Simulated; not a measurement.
# Fe6Ge6Zr, PBE: a self-consistent calculation at fixed positions

Program: an electronic-structure code (development build), plane waves with its own PAW datasets. The cell is a known structure type with other elements put in, at an estimated volume. It was generated, and needn't be a real material.

## Input

Lengths are in Å, energies in eV and positions fractional. Keys for the starting density, mixing and convergence are left out.

```yaml
crystal:
  lattice:
    - [2.532942, 4.387182, 0.0]
    - [-2.532942, 4.387182, 0.0]
    - [0.0, 0.0, 7.984039]
  atoms:
    - { symbol: Fe, position: [0.5, 0.5, 0.252] }
    - { symbol: Fe, position: [0.5, 0.0, 0.252] }
    - { symbol: Fe, position: [0.0, 0.5, 0.252] }
    - { symbol: Fe, position: [0.0, 0.5, 0.748] }
    - { symbol: Fe, position: [0.5, 0.0, 0.748] }
    - { symbol: Fe, position: [0.5, 0.5, 0.748] }
    - { symbol: Ge, position: [0.3333, 0.3334, 0.5] }
    - { symbol: Ge, position: [0.6666, 0.6667, 0.5] }
    - { symbol: Zr, position: [0.0, 0.0, 0.5] }
    - { symbol: Ge, position: [0.0, 0.0, 0.163] }
    - { symbol: Ge, position: [0.0, 0.0, 0.837] }
    - { symbol: Ge, position: [0.3333, 0.3334, 0.0] }
    - { symbol: Ge, position: [0.6666, 0.6667, 0.0] }
kpoints:
  mp_grid: { grid: [4, 4, 3], shift: [0.0, 0.0, 0.5] }
magnetization:
  spin_polarized: false
scf:
  occupations: { method: fermi_dirac, width: 0.0102 }
  lower_state_search: "off"
hamiltonian:
  pseudopotentials: { kind: paw }
  xc: pbe
basis:
  ecutwfc: 420
```

## Result

- Free energy: -56838.7010 eV per cell, -4372.2078 eV per atom (its zero depends on the PAW datasets)
- Energy extrapolated to zero smearing: -56838.6941 eV per cell
- Valence electrons: 192
- k-points at the start of the run: 14
- Spin: not polarised

Electrons near each atom are the smooth valence density's integral over a sphere (radii in Å: Fe 1.40, Ge 1.40, Zr 1.40). The spheres may overlap, only waves up to 11 Å⁻¹ are summed, and the values aren't ionic charges.

| Atom | Electrons |
|---|---|
| Fe 1 | 16.15 |
| Fe 2 | 16.15 |
| Fe 3 | 16.15 |
| Fe 4 | 16.15 |
| Fe 5 | 16.15 |
| Fe 6 | 16.15 |
| Ge 7 | 13.44 |
| Ge 8 | 13.44 |
| Zr 9 | 10.05 |
| Ge 10 | 13.14 |
| Ge 11 | 13.14 |
| Ge 12 | 13.27 |
| Ge 13 | 13.27 |

Long-wave Fourier components of the smooth valence density, as its integral over the cell times exp(-iG·r), in electrons:

| h k l | d, Å | Re | Im |
|---|---|---|---|
| 0 0 1 | 7.984 | 1.81 | 0.00 |
| 0 1 0 | 4.387 | -18.8 | 0.01 |
| 1 0 0 | 4.387 | -18.8 | -0.01 |
| 1 1 0 | 4.387 | -18.8 | 0.00 |
| 0 0 2 | 3.992 | -36.8 | 0.00 |
| 0 1 1 | 3.845 | 4.16 | 0.00 |
| 0 1 -1 | 3.845 | 4.16 | 0.00 |
| 1 0 1 | 3.845 | 4.16 | 0.00 |
| 1 0 -1 | 3.845 | 4.16 | 0.00 |
| 1 1 1 | 3.845 | 4.16 | 0.00 |
| 1 1 -1 | 3.845 | 4.16 | 0.00 |
| 0 1 2 | 2.953 | 0.57 | 0.01 |
| 0 1 -2 | 2.953 | 0.57 | 0.01 |
| 1 0 2 | 2.953 | 0.57 | -0.01 |

This state isn't known to be the ground state.
